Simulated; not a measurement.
# Ca6Ge2O2, a composed functional: a self-consistent calculation at fixed positions

Program: an electronic-structure code (development build), plane waves with its own PAW datasets. The cell is strained, with displaced atoms. It was generated, and needn't be a real material.

## Input

Lengths are in Å, energies in eV and positions fractional. Keys for the starting density, mixing and convergence are left out.

```yaml
crystal:
  lattice:
    - [-3.283023, 3.282433, 4.646977]
    - [3.281592, -3.278221, 4.642988]
    - [3.289973, 3.285172, -4.643999]
  atoms:
    - { symbol: Ca, position: [0.244093, 0.224661, 0.947533] }
    - { symbol: Ca, position: [0.727807, 0.796834, 0.018026] }
    - { symbol: Ca, position: [0.289328, 0.251589, 0.525937] }
    - { symbol: Ca, position: [0.237269, 0.748159, 0.00028] }
    - { symbol: Ca, position: [0.812307, 0.777031, 0.58437] }
    - { symbol: Ca, position: [0.813317, 0.282048, 0.040581] }
    - { symbol: Ge, position: [0.236627, 0.758333, 0.481496] }
    - { symbol: Ge, position: [0.73136, 0.247833, 0.478772] }
    - { symbol: O, position: [0.02128, 0.008035, 0.011285] }
    - { symbol: O, position: [0.480137, 0.491357, 0.965768] }
kpoints:
  mp_grid: { grid: [2, 2, 2], shift: [0, 0, 0] }
magnetization:
  spin_polarized: false
scf:
  occupations: { method: fermi_dirac }
hamiltonian:
  pseudopotentials: { kind: paw }
  xc: { exchange: pbesol, correlation: pbesol, exx: { coeff: 0.339 } }
basis:
  ecutwfc: 420
```

## Result

The hybrid ran on the mesh above. Its free energy and density were then corrected to a 4×4×4 mesh, by adding the change that a PBEsol run showed between the two meshes.

- Free energy: -20502.7108 eV per cell, -2050.2711 eV per atom (its zero depends on the PAW datasets)
- Valence electrons: 100
- k-points at the start of the run: 8
- Spin: not polarised

Electrons near each atom are the smooth valence density's integral over a sphere (radii in Å: Ca 1.40, Ge 1.40, O 0.95). The spheres may overlap, only waves up to 11 Å⁻¹ are summed, and the values aren't ionic charges.

| Atom | Electrons |
|---|---|
| Ca 1 | 8.57 |
| Ca 2 | 8.52 |
| Ca 3 | 8.72 |
| Ca 4 | 8.58 |
| Ca 5 | 8.78 |
| Ca 6 | 8.55 |
| Ge 7 | 12.99 |
| Ge 8 | 12.97 |
| O 9 | 5.83 |
| O 10 | 5.75 |

Long-wave Fourier components of the smooth valence density, as its integral over the cell times exp(-iG·r), in electrons:

| h k l | d, Å | Re | Im |
|---|---|---|---|
| 1 0 -1 | 5.366 | -0.57 | 0.23 |
| 1 0 0 | 5.365 | 3.55 | -2.57 |
| 0 1 0 | 5.364 | 3.95 | -0.82 |
| 0 1 -1 | 5.361 | 1.43 | 1.55 |
| 0 0 1 | 4.650 | 2.22 | 2.50 |
| 1 1 -1 | 4.645 | 1.38 | -1.22 |
| 1 -1 0 | 4.641 | 0.98 | -3.17 |
| 1 1 0 | 3.287 | 18.1 | 3.36 |
| 1 -1 -1 | 3.286 | 16.9 | -2.55 |
| 1 1 -2 | 3.286 | 19.0 | -5.89 |
| 2 0 -1 | 3.284 | 19.1 | -1.31 |
| 1 -1 1 | 3.284 | 19.6 | 17.4 |
| 0 2 -1 | 3.281 | 18.4 | 1.52 |
| 0 1 1 | 2.804 | -0.97 | 0.12 |

This state isn't known to be the ground state.
